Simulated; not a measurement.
# O6Pb2Ti2, r2SCAN +U: a self-consistent calculation at fixed positions

Program: an electronic-structure code (development build), plane waves with its own PAW datasets. The cell matches entry 1521255 of the Crystallography Open Database, at 0.961 times its volume per atom.

## Input

Lengths are in Å, energies in eV and positions fractional. Keys for the starting density, mixing and convergence are left out.

```yaml
crystal:
  lattice:
    - [3.85174694, 3.85174694, 0.0]
    - [0.0, 3.85174694, 4.07956229]
    - [3.85174694, 0.0, 4.07956229]
  atoms:
    - { symbol: O, position: [0.4435, 0.5565, 0.0565] }
    - { symbol: O, position: [0.9435, 0.0565, 0.5565] }
    - { symbol: O, position: [0.4435, 0.0565, 0.5565] }
    - { symbol: O, position: [0.9435, 0.5565, 0.0565] }
    - { symbol: O, position: [0.43305, 0.06695, 0.06695] }
    - { symbol: O, position: [0.93305, 0.56695, 0.56695] }
    - { symbol: Pb, position: [0.0, 0.0, 0.0] }
    - { symbol: Pb, position: [0.5, 0.5, 0.5] }
    - { symbol: Ti, position: [0.23595, 0.26405, 0.26405] }
    - { symbol: Ti, position: [0.73595, 0.76405, 0.76405] }
kpoints:
  mp_grid: { grid: [4, 4, 4], shift: [0.0, 0.5, 0.5] }
magnetization:
  spin_polarized: true
scf:
  occupations: { method: fermi_dirac, width: 0.1078 }
hamiltonian:
  pseudopotentials: { kind: paw }
  xc: r2scan
  hubbard:
    projectors: all-electron-ortho-atomic
    sites: [{ species: Ti, l: d, u_eff: 2.73 }]
basis:
  ecutwfc: 500
```

## Result

- Free energy: -32266.1896 eV per cell, -3226.6190 eV per atom (its zero depends on the PAW datasets)
- Energy extrapolated to zero smearing: -32266.1896 eV per cell
- Valence electrons: 88
- k-points at the start of the run: 11
- Spin: collinear, with every site's spin moment under 0.01 μB

Electrons near each atom are the smooth valence density's integral over a sphere (radii in Å: O 0.95, Pb 1.40, Ti 1.40). The spheres may overlap, only waves up to 11 Å⁻¹ are summed, and the values aren't ionic charges.

| Atom | Electrons |
|---|---|
| O 1 | 5.79 |
| O 2 | 5.79 |
| O 3 | 5.79 |
| O 4 | 5.79 |
| O 5 | 5.89 |
| O 6 | 5.89 |
| Pb 7 | 11.87 |
| Pb 8 | 11.87 |
| Ti 9 | 12.70 |
| Ti 10 | 12.70 |

Long-wave Fourier components of the smooth valence density, as its integral over the cell times exp(-iG·r), in electrons:

| h k l | d, Å | Re | Im |
|---|---|---|---|
| 0 1 1 | 4.080 | -6.97 | 8.77 |
| 1 0 1 | 3.852 | -8.60 | 0.00 |
| 1 1 0 | 3.852 | -8.60 | 0.00 |
| 1 0 -1 | 2.801 | 21.5 | -4.04 |
| 1 1 2 | 2.801 | 21.5 | 4.04 |
| 1 2 1 | 2.801 | 21.5 | 4.04 |
| 1 -1 0 | 2.801 | 21.5 | -4.04 |
| 0 1 -1 | 2.724 | 18.1 | 0.00 |
| 2 1 1 | 2.724 | 18.1 | 0.00 |
| 0 0 2 | 2.265 | 15.3 | -12.9 |
| 0 2 0 | 2.265 | 15.3 | -12.9 |
| 2 0 0 | 2.265 | 15.3 | 12.9 |
| 2 2 2 | 2.265 | 15.3 | -12.9 |
| 0 2 2 | 2.040 | 19.1 | -22.2 |

This state isn't known to be the ground state.
